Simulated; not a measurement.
# ClPtLiTl, PBE: a self-consistent calculation at fixed positions

Program: an electronic-structure code (development build), plane waves with its own PAW datasets. The cell is a known structure type with other elements put in, then strained and with its atoms displaced. It was generated, and needn't be a real material.

## Input

Lengths are in Å, energies in eV and positions fractional. Keys for the starting density, mixing and convergence are left out.

```yaml
crystal:
  lattice:
    - [-0.043352, 3.567586, 3.464226]
    - [3.482027, -0.006413, 3.427286]
    - [3.466971, 3.51559, 0.008644]
  atoms:
    - { symbol: Cl, position: [0.488728, 0.503616, 0.56346] }
    - { symbol: Pt, position: [0.201106, 0.286733, 0.272058] }
    - { symbol: Li, position: [0.64867, 0.653205, 0.870308] }
    - { symbol: Tl, position: [0.014551, 0.015863, 0.006761] }
kpoints:
  mp_grid: { grid: [5, 5, 5], shift: [0.5, 0.0, 0.5] }
magnetization:
  spin_polarized: false
scf:
  occupations: { method: fermi_dirac }
  lower_state_search: "off"
hamiltonian:
  pseudopotentials: { kind: paw }
  xc: pbe
basis:
  ecutwfc: 420
```

## Result

- Free energy: -25251.9792 eV per cell, -6312.9948 eV per atom (its zero depends on the PAW datasets)
- Energy extrapolated to zero smearing: -25251.9479 eV per cell
- Valence electrons: 41
- k-points at the start of the run: 63
- Spin: not polarised

Electrons near each atom are the smooth valence density's integral over a sphere (radii in Å: Cl 1.28, Pt 1.40, Li 1.40, Tl 1.40). The spheres may overlap, only waves up to 11 Å⁻¹ are summed, and the values aren't ionic charges.

| Atom | Electrons |
|---|---|
| Cl 1 | 6.13 |
| Pt 2 | 16.74 |
| Li 3 | 2.59 |
| Tl 4 | 11.28 |

Long-wave Fourier components of the smooth valence density, as its integral over the cell times exp(-iG·r), in electrons:

| h k l | d, Å | Re | Im |
|---|---|---|---|
| 1 0 0 | 4.084 | 6.96 | -12.5 |
| 0 1 0 | 4.027 | -0.28 | -12.3 |
| 1 1 1 | 4.018 | 6.04 | 11.2 |
| 0 0 1 | 4.005 | 4.03 | -10.4 |
| 1 0 1 | 3.544 | -2.16 | -4.30 |
| 0 1 1 | 3.496 | -1.67 | 1.86 |
| 1 1 0 | 3.441 | -0.82 | -4.08 |
| 1 -1 0 | 2.510 | 17.4 | 4.93 |
| 2 1 1 | 2.485 | 16.8 | 1.18 |
| 1 1 2 | 2.469 | 17.2 | -5.33 |
| 1 0 -1 | 2.462 | 15.8 | 6.23 |
| 0 1 -1 | 2.453 | 16.6 | 1.37 |
| 1 2 1 | 2.443 | 16.2 | -3.66 |
| 2 0 1 | 2.148 | 0.02 | 4.54 |

This state isn't known to be the ground state.
